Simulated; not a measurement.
# Co8Ti4, r2SCAN: a self-consistent calculation at fixed positions

Program: an electronic-structure code (development build), plane waves with its own PAW datasets. The cell is a known structure type with other elements put in, at an estimated volume. It was generated, and needn't be a real material.

## Input

Lengths are in Å, energies in eV and positions fractional. Keys for the starting density, mixing and convergence are left out.

```yaml
crystal:
  lattice:
    - [4.753504, 0.0, 0.0]
    - [-2.376752, 4.116658, 0.0]
    - [0.0, 0.0, 7.763594]
  atoms:
    - { symbol: Co, position: [0.0, 0.0, 0.0] }
    - { symbol: Co, position: [0.0, 0.0, 0.5] }
    - { symbol: Ti, position: [0.3333, 0.6667, 0.0647] }
    - { symbol: Ti, position: [0.6666, 0.3333, 0.5647] }
    - { symbol: Ti, position: [0.3333, 0.6667, 0.4353] }
    - { symbol: Ti, position: [0.6667, 0.3334, 0.9353] }
    - { symbol: Co, position: [0.8295, 0.659, 0.25] }
    - { symbol: Co, position: [0.1705, 0.8295, 0.75] }
    - { symbol: Co, position: [0.341, 0.1705, 0.25] }
    - { symbol: Co, position: [0.1705, 0.341, 0.75] }
    - { symbol: Co, position: [0.8295, 0.1705, 0.25] }
    - { symbol: Co, position: [0.659, 0.8295, 0.75] }
kpoints:
  mp_grid: { grid: [5, 5, 3], shift: [0.0, 0.0, 0.0] }
magnetization:
  spin_polarized: false
scf:
  occupations: { method: cold, width: 0.0205 }
  lower_state_search: "off"
hamiltonian:
  pseudopotentials: { kind: paw }
  xc: r2scan
basis:
  ecutwfc: 500
```

## Result

- Free energy: -51070.9980 eV per cell, -4255.9165 eV per atom (its zero depends on the PAW datasets)
- Energy extrapolated to zero smearing: -51070.9989 eV per cell
- Valence electrons: 184
- k-points at the start of the run: 24
- Spin: not polarised

Electrons near each atom are the smooth valence density's integral over a sphere (radii in Å: Co 1.39, Ti 1.40). The spheres may overlap, only waves up to 11 Å⁻¹ are summed, and the values aren't ionic charges.

| Atom | Electrons |
|---|---|
| Co 1 | 16.98 |
| Co 2 | 16.98 |
| Ti 3 | 10.85 |
| Ti 4 | 10.85 |
| Ti 5 | 10.85 |
| Ti 6 | 10.85 |
| Co 7 | 17.07 |
| Co 8 | 17.07 |
| Co 9 | 17.07 |
| Co 10 | 17.07 |
| Co 11 | 17.07 |
| Co 12 | 17.07 |

Long-wave Fourier components of the smooth valence density, as its integral over the cell times exp(-iG·r), in electrons:

| h k l | d, Å | Re | Im |
|---|---|---|---|
| 0 1 0 | 4.117 | 22.8 | 0.00 |
| 1 0 0 | 4.117 | 22.8 | 0.00 |
| 1 -1 0 | 4.117 | 22.8 | -0.01 |
| 0 0 2 | 3.882 | -32.6 | 0.00 |
| 0 1 1 | 3.637 | -13.8 | 0.00 |
| 0 1 -1 | 3.637 | 13.8 | 0.00 |
| 1 0 1 | 3.637 | 13.8 | 0.00 |
| 1 0 -1 | 3.637 | -13.8 | 0.00 |
| 1 -1 1 | 3.637 | -13.8 | 0.00 |
| 1 -1 -1 | 3.637 | 13.8 | 0.00 |
| 0 1 2 | 2.824 | 4.84 | 0.00 |
| 0 1 -2 | 2.824 | 4.84 | 0.00 |
| 1 0 2 | 2.824 | 4.84 | 0.00 |
| 1 0 -2 | 2.824 | 4.84 | 0.00 |

This state isn't known to be the ground state.
